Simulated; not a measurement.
# Cs3AlF6, PBE: a self-consistent calculation at fixed positions

Program: an electronic-structure code (development build), plane waves with its own PAW datasets. The cell is disordered. It was generated, and needn't be a real material.

## Input

Lengths are in Å, energies in eV and positions fractional. Keys for the starting density, mixing and convergence are left out.

```yaml
crystal:
  lattice:
    - [6.512827, -0.448689, -0.581063]
    - [0.121538, 6.318016, -1.938543]
    - [0.750532, -0.282932, 5.37119]
  atoms:
    - { symbol: Cs, position: [0.295861, 0.893302, 0.72638] }
    - { symbol: Cs, position: [0.811593, 0.616737, 0.928443] }
    - { symbol: Cs, position: [0.444458, 0.306497, 0.379433] }
    - { symbol: Al, position: [0.98834, 0.242714, 0.10602] }
    - { symbol: F, position: [0.868653, 0.07999, 0.347071] }
    - { symbol: F, position: [0.204821, 0.892197, 0.234102] }
    - { symbol: F, position: [0.867942, 0.875375, 0.602721] }
    - { symbol: F, position: [0.471078, 0.856584, 0.196584] }
    - { symbol: F, position: [0.687154, 0.030266, 0.953004] }
    - { symbol: F, position: [0.85072, 0.509148, 0.380198] }
kpoints:
  mp_grid: { grid: [3, 3, 4], shift: [0.0, 0.0, 0.0] }
magnetization:
  spin_polarized: false
scf:
  occupations: { method: fermi_dirac }
  lower_state_search: "off"
hamiltonian:
  pseudopotentials: { kind: paw }
  xc: pbe
basis:
  ecutwfc: 420
```

## Result

- Free energy: -22399.1173 eV per cell, -2239.9117 eV per atom (its zero depends on the PAW datasets)
- Energy extrapolated to zero smearing: -22398.9615 eV per cell
- Valence electrons: 72
- k-points at the start of the run: 19
- Spin: not polarised

Electrons near each atom are the smooth valence density's integral over a sphere (radii in Å: Cs 1.40, Al 1.40, F 0.96). The spheres may overlap, only waves up to 11 Å⁻¹ are summed, and the values aren't ionic charges.

| Atom | Electrons |
|---|---|
| Cs 1 | 6.73 |
| Cs 2 | 6.71 |
| Cs 3 | 6.70 |
| Al 4 | 1.82 |
| F 5 | 6.61 |
| F 6 | 6.57 |
| F 7 | 6.54 |
| F 8 | 6.58 |
| F 9 | 6.61 |
| F 10 | 6.67 |

Long-wave Fourier components of the smooth valence density, as its integral over the cell times exp(-iG·r), in electrons:

| h k l | d, Å | Re | Im |
|---|---|---|---|
| 1 0 0 | 6.545 | 2.12 | 11.7 |
| 0 1 0 | 6.222 | 18.1 | 10.7 |
| 0 0 1 | 5.106 | -3.39 | -13.2 |
| 0 1 -1 | 4.823 | 8.21 | 4.78 |
| 1 -1 0 | 4.517 | -5.46 | -6.01 |
| 1 1 0 | 4.502 | -0.09 | -2.80 |
| 1 0 1 | 4.125 | -9.34 | 2.23 |
| 1 -1 1 | 3.977 | -7.95 | 11.0 |
| 1 0 -1 | 3.934 | -4.09 | -1.54 |
| 1 1 -1 | 3.795 | 2.28 | 1.00 |
| 0 1 1 | 3.422 | 0.53 | 1.53 |
| 2 0 0 | 3.272 | -8.45 | 18.4 |
| 0 2 -1 | 3.174 | -2.66 | -4.30 |
| 0 2 0 | 3.111 | 11.9 | 11.0 |

This state isn't known to be the ground state.
